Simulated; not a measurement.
# TeF4, RPBE: a self-consistent calculation at fixed positions

Program: an electronic-structure code (development build), plane waves with its own PAW datasets. The cell is a known structure type with other elements put in, then strained and with its atoms displaced. It was generated, and needn't be a real material.

## Input

Lengths are in Å, energies in eV and positions fractional. Keys for the starting density, mixing and convergence are left out.

```yaml
crystal:
  lattice:
    - [-0.008332, 4.056239, -0.029962]
    - [4.206665, -0.008332, -0.003929]
    - [2.103013, 2.053286, -4.034703]
  atoms:
    - { symbol: Te, position: [0.995957, 0.990089, 0.037147] }
    - { symbol: F, position: [0.221455, 0.257199, 0.517662] }
    - { symbol: F, position: [0.734393, 0.745775, 0.481867] }
    - { symbol: F, position: [0.524223, 0.982202, 0.00322] }
    - { symbol: F, position: [0.915576, 0.444638, 0.00771] }
kpoints:
  mp_grid: { grid: [5, 5, 5], shift: [0.0, 0.5, 0.0] }
magnetization:
  spin_polarized: false
scf:
  occupations: { method: cold, width: 0.0845 }
  lower_state_search: "off"
hamiltonian:
  pseudopotentials: { kind: paw }
  xc: rpbe
basis:
  ecutwfc: 420
```

## Result

- Free energy: -10228.0428 eV per cell, -2045.6086 eV per atom (its zero depends on the PAW datasets)
- Energy extrapolated to zero smearing: -10228.0428 eV per cell
- Valence electrons: 44
- k-points at the start of the run: 63
- Spin: not polarised

Electrons near each atom are the smooth valence density's integral over a sphere (radii in Å: Te 1.40, F 0.96). The spheres may overlap, only waves up to 11 Å⁻¹ are summed, and the values aren't ionic charges.

| Atom | Electrons |
|---|---|
| Te 1 | 14.70 |
| F 2 | 6.71 |
| F 3 | 6.81 |
| F 4 | 6.80 |
| F 5 | 6.77 |

Long-wave Fourier components of the smooth valence density, as its integral over the cell times exp(-iG·r), in electrons:

| h k l | d, Å | Re | Im |
|---|---|---|---|
| 0 0 1 | 4.017 | 10.7 | -2.96 |
| 0 1 1 | 3.730 | 12.6 | -2.87 |
| 0 1 0 | 3.724 | 10.5 | -0.74 |
| 1 0 1 | 3.642 | 10.6 | 1.78 |
| 1 0 0 | 3.599 | 10.2 | 4.08 |
| 1 -1 0 | 2.926 | 9.13 | 1.60 |
| 1 1 1 | 2.914 | 10.6 | -3.54 |
| 1 -1 1 | 2.376 | -11.3 | -2.75 |
| 1 1 2 | 2.372 | -10.1 | -6.87 |
| 1 -1 -1 | 2.355 | -10.9 | 0.08 |
| 1 1 0 | 2.345 | -9.47 | -3.93 |
| 0 1 2 | 2.261 | 4.27 | -3.53 |
| 0 1 -1 | 2.257 | 6.30 | 0.92 |
| 1 0 2 | 2.250 | 4.33 | -0.54 |

This state isn't known to be the ground state.
